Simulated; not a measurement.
# MnF6MoBa2, PBE with spin-orbit coupling: a self-consistent calculation at fixed positions

Program: an electronic-structure code (development build), plane waves with its own PAW datasets. The cell is a known structure type with other elements put in, then strained and with its atoms displaced. It was generated, and needn't be a real material.

## Input

Lengths are in Å, energies in eV and positions fractional. Keys for the starting density, mixing and convergence are left out.

```yaml
crystal:
  lattice:
    - [0.007699, 4.374472, 4.40719]
    - [4.323084, 0.082951, 4.331939]
    - [4.326277, 4.302413, 0.079758]
  atoms:
    - { symbol: Mn, position: [0.999381, 0.995506, 0.983972] }
    - { symbol: F, position: [0.753913, 0.252949, 0.242662] }
    - { symbol: F, position: [0.225439, 0.70669, 0.285845] }
    - { symbol: F, position: [0.234309, 0.729505, 0.749417] }
    - { symbol: F, position: [0.780768, 0.182787, 0.765239] }
    - { symbol: F, position: [0.280533, 0.243808, 0.726166] }
    - { symbol: F, position: [0.773862, 0.718095, 0.291919] }
    - { symbol: Mo, position: [0.491866, 0.50893, 0.488122] }
    - { symbol: Ba, position: [0.194225, 0.274697, 0.31097] }
    - { symbol: Ba, position: [0.735697, 0.744383, 0.743168] }
kpoints:
  mp_grid: { grid: [4, 4, 4], shift: [0.0, 0.0, 0.5] }
magnetization:
  noncollinear: true
  spin_orbit: true
scf:
  occupations: { method: fermi_dirac }
hamiltonian:
  pseudopotentials: { kind: paw_fr }
  xc: pbe
basis:
  ecutwfc: 420
```

## Result

- Free energy: -25616.7570 eV per cell, -2561.6757 eV per atom (its zero depends on the PAW datasets)
- Energy extrapolated to zero smearing: -25616.5647 eV per cell
- Valence electrons: 91
- k-points at the start of the run: 32
- Spin: spinor wavefunctions, with every site's spin moment under 0.01 μB

Electrons near each atom are the smooth valence density's integral over a sphere (radii in Å: Mn 1.40, F 0.96, Mo 1.40, Ba 1.40). The spheres may overlap, only waves up to 11 Å⁻¹ are summed, and the values aren't ionic charges.

| Atom | Electrons |
|---|---|
| Mn 1 | 14.52 |
| F 2 | 6.70 |
| F 3 | 6.73 |
| F 4 | 6.72 |
| F 5 | 6.73 |
| F 6 | 6.72 |
| F 7 | 6.72 |
| Mo 8 | 12.85 |
| Ba 9 | 7.38 |
| Ba 10 | 7.35 |

Long-wave Fourier components of the smooth valence density, as its integral over the cell times exp(-iG·r), in electrons:

| h k l | d, Å | Re | Im |
|---|---|---|---|
| 1 1 1 | 5.049 | 4.35 | 0.71 |
| 1 0 0 | 5.037 | 6.22 | -0.12 |
| 0 0 1 | 4.926 | -3.97 | 1.18 |
| 0 1 0 | 4.921 | -0.36 | 1.21 |
| 1 1 0 | 4.328 | 23.3 | 4.23 |
| 0 1 1 | 4.321 | 24.3 | 6.37 |
| 1 0 1 | 4.295 | 23.5 | 2.27 |
| 2 1 1 | 3.105 | 15.3 | 7.08 |
| 1 2 1 | 3.059 | 13.1 | 4.74 |
| 1 0 -1 | 3.056 | 13.5 | 3.88 |
| 1 1 2 | 3.050 | 13.0 | -0.89 |
| 1 -1 0 | 3.042 | 14.6 | 3.42 |
| 0 1 -1 | 2.995 | 15.8 | -7.90 |
| 2 2 1 | 2.635 | 0.70 | 1.20 |

A later search on this cell and these settings reached a state 199 meV per atom lower, so the state above isn't the ground state.
